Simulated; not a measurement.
# Na2Pd2O4, a composed functional +U: a self-consistent calculation at fixed positions

Program: an electronic-structure code (development build), plane waves with its own PAW datasets. The cell is a known structure type with other elements put in, then strained and with its atoms displaced. It was generated, and needn't be a real material.

## Input

Lengths are in Å, energies in eV and positions fractional. Keys for the starting density, mixing and convergence are left out.

```yaml
crystal:
  lattice:
    - [3.712796, -0.034671, 0.072183]
    - [1.907008, -5.525617, 0.067733]
    - [-0.105339, 0.031633, -5.69546]
  atoms:
    - { symbol: Na, position: [0.323234, 0.350101, 0.750949] }
    - { symbol: Na, position: [0.700138, 0.626195, 0.231714] }
    - { symbol: Pd, position: [0.95679, 0.028668, 0.74963] }
    - { symbol: Pd, position: [0.023475, 0.956275, 0.265597] }
    - { symbol: O, position: [0.118435, 0.767263, 0.009746] }
    - { symbol: O, position: [0.895264, 0.24918, 0.507004] }
    - { symbol: O, position: [0.910764, 0.232524, 0.012584] }
    - { symbol: O, position: [0.108995, 0.764303, 0.511154] }
kpoints:
  mp_grid: { grid: [5, 3, 3], shift: [0.0, 0.5, 0.0] }
magnetization:
  spin_polarized: false
scf:
  occupations: { method: cold, width: 0.0132 }
  lower_state_search: "off"
hamiltonian:
  pseudopotentials: { kind: paw }
  xc: { exchange: r2scan, correlation: pbesol }
  hubbard:
    projectors: all-electron-ortho-atomic
    sites: [{ species: Pd, l: d, u_eff: 2.42 }]
basis:
  ecutwfc: 500
```

## Result

- Free energy: -19240.5109 eV per cell, -2405.0639 eV per atom (its zero depends on the PAW datasets)
- Energy extrapolated to zero smearing: -19240.5109 eV per cell
- Valence electrons: 78
- k-points at the start of the run: 23
- Spin: not polarised

Electrons near each atom are the smooth valence density's integral over a sphere (radii in Å: Na 1.40, Pd 1.40, O 0.95). The spheres may overlap, only waves up to 11 Å⁻¹ are summed, and the values aren't ionic charges.

| Atom | Electrons |
|---|---|
| Na 1 | 8.46 |
| Na 2 | 8.41 |
| Pd 3 | 18.03 |
| Pd 4 | 18.29 |
| O 5 | 5.74 |
| O 6 | 5.67 |
| O 7 | 5.66 |
| O 8 | 5.76 |

Eigenvalues of the Hubbard occupation matrices (for one spin):

- Pd 3 4d: 0.50 0.88 0.95 0.97 0.97
- Pd 4 4d: 0.52 0.88 0.92 0.96 0.98

Long-wave Fourier components of the smooth valence density, as its integral over the cell times exp(-iG·r), in electrons:

| h k l | d, Å | Re | Im |
|---|---|---|---|
| 0 0 1 | 5.692 | -0.60 | 0.00 |
| 0 1 0 | 5.507 | 21.6 | 0.57 |
| 0 1 -1 | 3.979 | -18.4 | -0.84 |
| 0 1 1 | 3.937 | 15.7 | 1.39 |
| 1 1 0 | 3.536 | 32.0 | 1.77 |
| 1 0 0 | 3.497 | 34.8 | 1.15 |
| 1 1 -1 | 3.058 | 10.4 | -1.03 |
| 1 0 -1 | 3.023 | -8.91 | 1.55 |
| 1 1 1 | 2.952 | -12.7 | -0.96 |
| 1 0 1 | 2.938 | 6.26 | -0.94 |
| 0 0 2 | 2.846 | -17.7 | -1.52 |
| 0 2 0 | 2.754 | 0.49 | 2.22 |
| 1 2 0 | 2.634 | 20.8 | 5.11 |
| 1 -1 0 | 2.586 | 21.1 | -1.22 |

This state isn't known to be the ground state.
